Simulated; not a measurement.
# CrF6Mg, PBE +U: a self-consistent calculation at fixed positions

Program: an electronic-structure code (development build), plane waves with its own PAW datasets. The cell is strained, with displaced atoms. It was generated, and needn't be a real material.

## Input

Lengths are in Å, energies in eV and positions fractional. Keys for the starting density, mixing and convergence are left out.

```yaml
crystal:
  lattice:
    - [5.068931, 0.113912, -0.072352]
    - [-2.435814, 4.226414, 0.071453]
    - [-0.128029, -2.820523, 4.199306]
  atoms:
    - { symbol: Cr, position: [0.00175, 0.000595, 0.999911] }
    - { symbol: F, position: [0.236198, 0.894916, 0.760309] }
    - { symbol: F, position: [0.856092, 0.105918, 0.764035] }
    - { symbol: F, position: [0.651485, 0.515734, 0.757594] }
    - { symbol: F, position: [0.751351, 0.10583, 0.238352] }
    - { symbol: F, position: [0.140242, 0.88737, 0.246967] }
    - { symbol: F, position: [0.336436, 0.48155, 0.236346] }
    - { symbol: Mg, position: [0.503721, 0.001286, 0.500879] }
kpoints:
  mp_grid: { grid: [4, 5, 4], shift: [0.0, 0.0, 0.5] }
magnetization:
  spin_polarized: true
scf:
  occupations: { method: gaussian, width: 0.0398 }
hamiltonian:
  pseudopotentials: { kind: paw }
  xc: pbe
  hubbard: { projectors: atomic, sites: [{ species: Cr, l: d, u_eff: 1.04 }] }
basis:
  ecutwfc: 420
```

## Result

- Free energy: -10156.5381 eV per cell, -1269.5673 eV per atom (its zero depends on the PAW datasets)
- Energy extrapolated to zero smearing: -10156.5381 eV per cell
- Valence electrons: 66
- k-points at the start of the run: 40
- Spin: collinear
- Total spin moment of the cell: about 2.0 μB

Electrons near each atom are the smooth valence density's integral over a sphere (radii in Å: Cr 1.40, F 0.96, Mg 1.40). The spheres may overlap, only waves up to 11 Å⁻¹ are summed, and the values aren't ionic charges. The spin moments are the program's own, from other spheres that don't overlap.

| Atom | Electrons | Spin moment, μB |
|---|---|---|
| Cr 1 | 15.43 | 1.54 |
| F 2 | 6.75 | 0.01 |
| F 3 | 6.80 | 0.01 |
| F 4 | 6.76 | 0.01 |
| F 5 | 6.74 | 0.01 |
| F 6 | 6.78 | 0.00 |
| F 7 | 6.77 | 0.01 |
| Mg 8 | 10.48 | 0.00 |

Eigenvalues of the Hubbard occupation matrices (spin up; spin down):

- Cr 1 3d: 0.43 0.49 0.51 0.96 0.97; 0.28 0.28 0.33 0.45 0.47

Long-wave Fourier components of the smooth valence density, as its integral over the cell times exp(-iG·r), in electrons:

| h k l | d, Å | Re | Im |
|---|---|---|---|
| 0 0 1 | 4.221 | 5.19 | 0.02 |
| 1 0 0 | 4.175 | 4.34 | -0.06 |
| 1 -1 0 | 4.091 | 3.35 | -0.03 |
| 0 1 -1 | 4.033 | 4.19 | -0.46 |
| 1 0 -1 | 3.669 | 25.0 | -0.04 |
| 0 1 0 | 3.575 | 24.2 | -0.03 |
| 1 -1 1 | 3.488 | 24.3 | 1.20 |
| 1 -1 -1 | 2.586 | 9.05 | -0.29 |
| 1 0 1 | 2.559 | 8.66 | -0.17 |
| 1 1 -1 | 2.536 | 1.72 | -0.59 |
| 2 -1 0 | 2.532 | 1.53 | -0.90 |
| 0 1 -2 | 2.524 | 9.47 | -0.99 |
| 1 -2 1 | 2.438 | 1.64 | 0.23 |
| 1 0 -2 | 2.217 | 0.53 | -0.46 |

This state isn't known to be the ground state.
